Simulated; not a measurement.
# O6Sr2CuTe, PBE: a self-consistent calculation at fixed positions

Program: an electronic-structure code (development build), plane waves with its own PAW datasets. The cell matches entry 1521260 of the Crystallography Open Database, at 0.972 times its volume per atom.

## Input

Lengths are in Å, energies in eV and positions fractional. Keys for the starting density, mixing and convergence are left out.

```yaml
crystal:
  lattice:
    - [0.0, 5.379975, 0.0]
    - [5.379975, 0.0, 0.0]
    - [2.689988, 2.689988, -4.193583]
  atoms:
    - { symbol: O, position: [0.206, 0.297, 0.0] }
    - { symbol: O, position: [0.297, 0.794, 0.0] }
    - { symbol: O, position: [0.794, 0.703, 1.0] }
    - { symbol: O, position: [0.703, 0.206, 0.0] }
    - { symbol: O, position: [0.28, 0.28, 0.44] }
    - { symbol: O, position: [0.72, 0.72, 0.56] }
    - { symbol: Sr, position: [0.75, 0.25, 0.5] }
    - { symbol: Sr, position: [0.25, 0.75, 0.5] }
    - { symbol: Cu, position: [0.0, 0.0, 0.0] }
    - { symbol: Te, position: [0.5, 0.5, 0.0] }
kpoints:
  mp_grid: { grid: [4, 4, 4], shift: [0.0, 0.0, 0.5] }
magnetization:
  spin_polarized: false
scf:
  occupations: { method: fermi_dirac }
  lower_state_search: "off"
hamiltonian:
  pseudopotentials: { kind: paw }
  xc: pbe
basis:
  ecutwfc: 420
```

## Result

- Free energy: -24100.4492 eV per cell, -2410.0449 eV per atom (its zero depends on the PAW datasets)
- Energy extrapolated to zero smearing: -24100.3975 eV per cell
- Valence electrons: 91
- k-points at the start of the run: 12
- Spin: not polarised

Electrons near each atom are the smooth valence density's integral over a sphere (radii in Å: O 0.95, Sr 1.40, Cu 1.40, Te 1.40). The spheres may overlap, only waves up to 11 Å⁻¹ are summed, and the values aren't ionic charges.

| Atom | Electrons |
|---|---|
| O 1 | 5.77 |
| O 2 | 5.77 |
| O 3 | 5.77 |
| O 4 | 5.77 |
| O 5 | 5.80 |
| O 6 | 5.80 |
| Sr 7 | 8.05 |
| Sr 8 | 8.05 |
| Cu 9 | 19.08 |
| Te 10 | 15.74 |

Long-wave Fourier components of the smooth valence density, as its integral over the cell times exp(-iG·r), in electrons:

| h k l | d, Å | Re | Im |
|---|---|---|---|
| 0 1 1 | 4.528 | 2.38 | 0.00 |
| 1 0 1 | 4.528 | 2.38 | 0.00 |
| 0 1 0 | 4.528 | 2.38 | 0.00 |
| 1 0 0 | 4.528 | 2.38 | 0.00 |
| 0 0 1 | 4.194 | 26.2 | 0.00 |
| 1 1 1 | 3.804 | 23.3 | 0.00 |
| 1 -1 0 | 3.804 | 23.3 | 0.00 |
| 1 1 0 | 2.818 | 21.8 | 0.00 |
| 1 1 2 | 2.818 | 21.8 | 0.00 |
| 1 -1 1 | 2.818 | 21.8 | 0.00 |
| 1 -1 -1 | 2.818 | 21.8 | 0.00 |
| 0 2 1 | 2.690 | 24.5 | 0.00 |
| 2 0 1 | 2.690 | 24.5 | 0.00 |
| 0 1 2 | 2.481 | 9.48 | 0.00 |

This state isn't known to be the ground state.
